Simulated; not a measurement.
# Si2PdY3, a composed functional: a self-consistent calculation at fixed positions

Program: an electronic-structure code (development build), plane waves with its own PAW datasets. The cell is a known structure type with other elements put in, at an estimated volume. It was generated, and needn't be a real material.

## Input

Lengths are in Å, energies in eV and positions fractional. Keys for the starting density, mixing and convergence are left out.

```yaml
crystal:
  lattice:
    - [5.949392, 0.0, 0.0]
    - [-2.974696, 5.15233, 0.0]
    - [0.0, 0.0, 3.840102]
  atoms:
    - { symbol: Si, position: [0.3333, 0.6667, 0.0] }
    - { symbol: Si, position: [0.6666, 0.3333, 0.0] }
    - { symbol: Pd, position: [0.0, 0.0, 0.0] }
    - { symbol: "Y", position: [0.5, 0.0, 0.5] }
    - { symbol: "Y", position: [0.5, 0.5, 0.5] }
    - { symbol: "Y", position: [0.0, 0.5, 0.5] }
kpoints:
  mp_grid: { grid: [2, 2, 3], shift: [0, 0, 0] }
magnetization:
  spin_polarized: false
scf:
  occupations: { method: gaussian, width: 0.1116 }
hamiltonian:
  pseudopotentials: { kind: paw }
  xc:
    exchange: pbe
    correlation: pbe
    exx: { coeff: 0.111, omega: 0.18 }
basis:
  ecutwfc: 420
```

## Result

The hybrid ran on the mesh above. Its free energy and density were then corrected to a 4×4×5 mesh, by adding the change that a PBE run showed between the two meshes.

- Free energy: -19791.4117 eV per cell, -3298.5686 eV per atom (its zero depends on the PAW datasets)
- Valence electrons: 59
- k-points at the start of the run: 6
- Spin: not polarised

Electrons near each atom are the smooth valence density's integral over a sphere (radii in Å: Si 1.40, Pd 1.40, Y 1.40). The spheres may overlap, only waves up to 11 Å⁻¹ are summed, and the values aren't ionic charges.

| Atom | Electrons |
|---|---|
| Si 1 | 3.90 |
| Si 2 | 3.90 |
| Pd 3 | 17.00 |
| Y 4 | 9.40 |
| Y 5 | 9.40 |
| Y 6 | 9.40 |

Long-wave Fourier components of the smooth valence density, as its integral over the cell times exp(-iG·r), in electrons:

| h k l | d, Å | Re | Im |
|---|---|---|---|
| 0 1 0 | 5.152 | 4.42 | 0.00 |
| 1 0 0 | 5.152 | 4.42 | 0.00 |
| 1 -1 0 | 5.152 | 4.42 | 0.00 |
| 0 0 1 | 3.840 | -2.52 | 0.00 |
| 0 1 1 | 3.079 | 16.2 | 0.00 |
| 0 1 -1 | 3.079 | 16.2 | 0.00 |
| 1 0 1 | 3.079 | 16.2 | 0.00 |
| 1 0 -1 | 3.079 | 16.2 | 0.00 |
| 1 -1 1 | 3.079 | 16.2 | 0.00 |
| 1 -1 -1 | 3.079 | 16.2 | 0.00 |
| 1 1 0 | 2.975 | 9.02 | 0.00 |
| 1 -2 0 | 2.975 | 9.02 | 0.00 |
| 2 -1 0 | 2.975 | 9.02 | 0.00 |
| 0 2 0 | 2.576 | 22.6 | 0.00 |

This state isn't known to be the ground state.
